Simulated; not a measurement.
# CaAg6Mg, a composed functional: a self-consistent calculation at fixed positions

Program: an electronic-structure code (development build), plane waves with its own PAW datasets. The cell is disordered. It was generated, and needn't be a real material.

## Input

Lengths are in Å, energies in eV and positions fractional. Keys for the starting density, mixing and convergence are left out.

```yaml
crystal:
  lattice:
    - [6.341735, -1.504365, -0.750296]
    - [-0.362781, 5.349062, -0.636786]
    - [-0.230343, 0.867265, 6.522097]
  atoms:
    - { symbol: Ca, position: [0.596807, 0.726348, 0.955353] }
    - { symbol: Ag, position: [0.915043, 0.326786, 0.001338] }
    - { symbol: Ag, position: [0.055706, 0.436217, 0.557529] }
    - { symbol: Ag, position: [0.76878, 0.901355, 0.431512] }
    - { symbol: Ag, position: [0.061658, 0.878173, 0.833445] }
    - { symbol: Ag, position: [0.280314, 0.788597, 0.258195] }
    - { symbol: Ag, position: [0.568444, 0.333316, 0.315498] }
    - { symbol: Mg, position: [0.472367, 0.186463, 0.724965] }
kpoints:
  mp_grid: { grid: [3, 4, 3], shift: [0.0, 0.0, 0.5] }
magnetization:
  spin_polarized: false
scf:
  occupations: { method: gaussian, width: 0.0855 }
  lower_state_search: "off"
hamiltonian:
  pseudopotentials: { kind: paw }
  xc: { exchange: b88, correlation: pbe }
basis:
  ecutwfc: 420
```

## Result

- Free energy: -49398.5299 eV per cell, -6174.8162 eV per atom (its zero depends on the PAW datasets)
- Energy extrapolated to zero smearing: -49398.5236 eV per cell
- Valence electrons: 134
- k-points at the start of the run: 19
- Spin: not polarised

Electrons near each atom are the smooth valence density's integral over a sphere (radii in Å: Ca 1.40, Ag 1.40, Mg 1.40). The spheres may overlap, only waves up to 11 Å⁻¹ are summed, and the values aren't ionic charges.

| Atom | Electrons |
|---|---|
| Ca 1 | 8.35 |
| Ag 2 | 17.87 |
| Ag 3 | 17.84 |
| Ag 4 | 17.89 |
| Ag 5 | 17.92 |
| Ag 6 | 17.87 |
| Ag 7 | 17.89 |
| Mg 8 | 8.77 |

Long-wave Fourier components of the smooth valence density, as its integral over the cell times exp(-iG·r), in electrons:

| h k l | d, Å | Re | Im |
|---|---|---|---|
| 0 0 1 | 6.475 | -7.06 | -8.20 |
| 1 0 0 | 6.198 | 14.4 | 6.89 |
| 0 1 0 | 5.182 | 0.38 | 1.43 |
| 1 0 -1 | 4.944 | 2.28 | -25.8 |
| 1 -1 0 | 4.672 | -19.2 | -2.94 |
| 1 0 1 | 4.122 | 10.9 | 20.8 |
| 0 1 -1 | 4.117 | -2.92 | -3.98 |
| 1 -1 -1 | 3.990 | -8.40 | -17.1 |
| 0 1 1 | 3.978 | 6.28 | 6.90 |
| 1 -1 1 | 3.615 | 1.05 | 3.45 |
| 1 1 0 | 3.520 | 10.3 | 5.67 |
| 1 1 -1 | 3.270 | 20.8 | -11.7 |
| 0 0 2 | 3.238 | 1.13 | 24.6 |
| 1 0 -2 | 3.108 | 41.5 | 32.9 |

This state isn't known to be the ground state.
